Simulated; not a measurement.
# Ce4N2Cl5, LDA: a self-consistent calculation at fixed positions

Program: an electronic-structure code (development build), plane waves with its own PAW datasets. The cell is a crystal's, with a point defect. It was generated, and needn't be a real material.

## Input

Lengths are in Å, energies in eV and positions fractional. Keys for the starting density, mixing and convergence are left out.

```yaml
crystal:
  lattice:
    - [0.058399, -0.002058, 6.138254]
    - [6.801806, -3.495049, 3.134973]
    - [6.697422, 3.40427, -3.005591]
  atoms:
    - { symbol: Ce, position: [0.173072, 0.914316, 0.278245] }
    - { symbol: Ce, position: [0.815854, 0.085832, 0.721095] }
    - { symbol: Ce, position: [0.331475, 0.271156, 0.924626] }
    - { symbol: Ce, position: [0.687041, 0.736209, 0.089248] }
    - { symbol: "N", position: [0.26449, 0.011003, 0.002261] }
    - { symbol: "N", position: [0.763453, 0.999871, 0.000939] }
    - { symbol: Cl, position: [0.742966, 0.490363, 0.500933] }
    - { symbol: Cl, position: [0.248435, 0.507972, 0.488511] }
    - { symbol: Cl, position: [0.316945, 0.983666, 0.616471] }
    - { symbol: Cl, position: [0.682957, 0.01566, 0.376503] }
    - { symbol: Cl, position: [0.182482, 0.621962, 0.989073] }
kpoints:
  mp_grid: { grid: [4, 3, 3], shift: [0.0, 0.5, 0.5] }
magnetization:
  spin_polarized: false
scf:
  occupations: { method: fermi_dirac }
  lower_state_search: "off"
hamiltonian:
  pseudopotentials: { kind: paw }
  xc: lda
basis:
  ecutwfc: 420
```

## Result

- Free energy: -31578.2838 eV per cell, -2870.7531 eV per atom (its zero depends on the PAW datasets)
- Energy extrapolated to zero smearing: -31577.6472 eV per cell
- Valence electrons: 93
- k-points at the start of the run: 19
- Spin: not polarised

Electrons near each atom are the smooth valence density's integral over a sphere (radii in Å: Ce 1.40, N 1.02, Cl 1.28). The spheres may overlap, only waves up to 11 Å⁻¹ are summed, and the values aren't ionic charges.

| Atom | Electrons |
|---|---|
| Ce 1 | 9.38 |
| Ce 2 | 9.36 |
| Ce 3 | 9.43 |
| Ce 4 | 9.41 |
| N 5 | 4.83 |
| N 6 | 4.89 |
| Cl 7 | 6.23 |
| Cl 8 | 6.25 |
| Cl 9 | 6.20 |
| Cl 10 | 6.22 |
| Cl 11 | 6.19 |

Long-wave Fourier components of the smooth valence density, as its integral over the cell times exp(-iG·r), in electrons:

| h k l | d, Å | Re | Im |
|---|---|---|---|
| 0 1 1 | 6.748 | 21.8 | 3.23 |
| 0 1 0 | 6.175 | 19.0 | 3.79 |
| 0 0 1 | 6.108 | 7.60 | -0.97 |
| 1 1 0 | 5.628 | -1.35 | 7.21 |
| 1 0 -1 | 5.547 | -1.39 | -4.66 |
| 1 1 -1 | 4.586 | -4.97 | 5.42 |
| 1 0 0 | 4.584 | -2.39 | -4.14 |
| 1 2 0 | 3.834 | 12.8 | -2.44 |
| 1 1 1 | 3.801 | -12.7 | 5.94 |
| 0 2 1 | 3.791 | -10.3 | -4.68 |
| 1 -1 -1 | 3.782 | 14.9 | 2.50 |
| 1 0 -2 | 3.753 | -13.0 | -5.32 |
| 0 1 2 | 3.745 | -5.28 | 0.40 |
| 1 2 1 | 3.662 | 2.80 | -2.32 |

This state isn't known to be the ground state.
